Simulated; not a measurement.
# Cu2Al2Se4, PBE +U with spin-orbit coupling: a self-consistent calculation at fixed positions

Program: an electronic-structure code (development build), plane waves with its own PAW datasets. The cell is a known structure type with other elements put in, then strained and with its atoms displaced. It was generated, and needn't be a real material.

## Input

Lengths are in Å, energies in eV and positions fractional. Keys for the starting density, mixing and convergence are left out.

```yaml
crystal:
  lattice:
    - [-0.046943, 5.620384, 0.008258]
    - [5.527862, -0.046943, -0.042703]
    - [2.782269, 2.778635, -5.438875]
  atoms:
    - { symbol: Cu, position: [0.984942, 0.00537, 9.8e-05], spin: 1, spin_axis: [0.41456, 0.41402, -0.81039] }
    - { symbol: Cu, position: [0.748238, 0.249867, 0.51271], spin: 1, spin_axis: [0.41456, 0.41402, -0.81039] }
    - { symbol: Al, position: [0.492217, 0.473443, 0.012058] }
    - { symbol: Al, position: [0.262375, 0.764198, 0.500613] }
    - { symbol: Se, position: [0.382538, 0.38759, 0.756627] }
    - { symbol: Se, position: [0.617291, 0.126392, 0.248931] }
    - { symbol: Se, position: [0.879235, 0.853754, 0.754372] }
    - { symbol: Se, position: [0.139057, 0.618692, 0.256563] }
kpoints:
  mp_grid: { grid: [4, 4, 4], shift: [0.0, 0.5, 0.0] }
magnetization:
  noncollinear: true
  spin_orbit: true
scf:
  occupations: { method: gaussian, width: 0.0184 }
hamiltonian:
  pseudopotentials: { kind: paw_fr }
  xc: pbe
  hubbard:
    projectors: all-electron-ortho-atomic
    sites: [{ species: Cu, l: d, u_eff: 2.74 }]
basis:
  ecutwfc: 420
```

## Result

- Free energy: -36207.2181 eV per cell, -4525.9023 eV per atom (its zero depends on the PAW datasets)
- Energy extrapolated to zero smearing: -36207.2181 eV per cell
- Valence electrons: 108
- k-points at the start of the run: 64
- Spin: spinor wavefunctions, with every site's spin moment under 0.01 μB

Electrons near each atom are the smooth valence density's integral over a sphere (radii in Å: Cu 1.40, Al 1.40, Se 1.40). The spheres may overlap, only waves up to 11 Å⁻¹ are summed, and the values aren't ionic charges.

| Atom | Electrons |
|---|---|
| Cu 1 | 18.58 |
| Cu 2 | 18.58 |
| Al 3 | 2.50 |
| Al 4 | 2.41 |
| Se 5 | 15.29 |
| Se 6 | 15.35 |
| Se 7 | 15.25 |
| Se 8 | 15.22 |

Eigenvalues of the Hubbard occupation matrices (spin and orbital together):

- Cu 1 3d: 0.98 0.98 0.99 0.99 0.99 0.99 0.99 0.99 0.99 0.99
- Cu 2 3d: 0.98 0.98 0.99 0.99 0.99 0.99 0.99 0.99 0.99 0.99

Long-wave Fourier components of the smooth valence density, as the integral over the cell of the density times exp(-iG·r), in electrons:

| h k l | d, Å | Re | Im |
|---|---|---|---|
| 0 0 1 | 5.421 | 0.54 | 1.26 |
| 1 0 0 | 4.995 | 13.6 | 16.0 |
| 1 0 1 | 4.984 | 12.3 | -12.3 |
| 0 1 1 | 4.955 | 14.5 | 12.6 |
| 0 1 0 | 4.894 | 13.1 | -14.8 |
| 1 -1 0 | 3.974 | -0.18 | 1.04 |
| 1 1 1 | 3.908 | 0.18 | 2.95 |
| 1 -1 -1 | 3.225 | 30.1 | -42.2 |
| 1 -1 1 | 3.185 | 34.4 | 45.7 |
| 1 1 2 | 3.184 | 28.3 | -46.3 |
| 1 1 0 | 3.157 | 31.2 | 46.0 |
| 0 1 2 | 3.046 | 13.4 | -16.9 |
| 1 0 -1 | 3.044 | 16.3 | -13.5 |
| 1 0 2 | 3.036 | 18.6 | 16.8 |

This state isn't known to be the ground state.
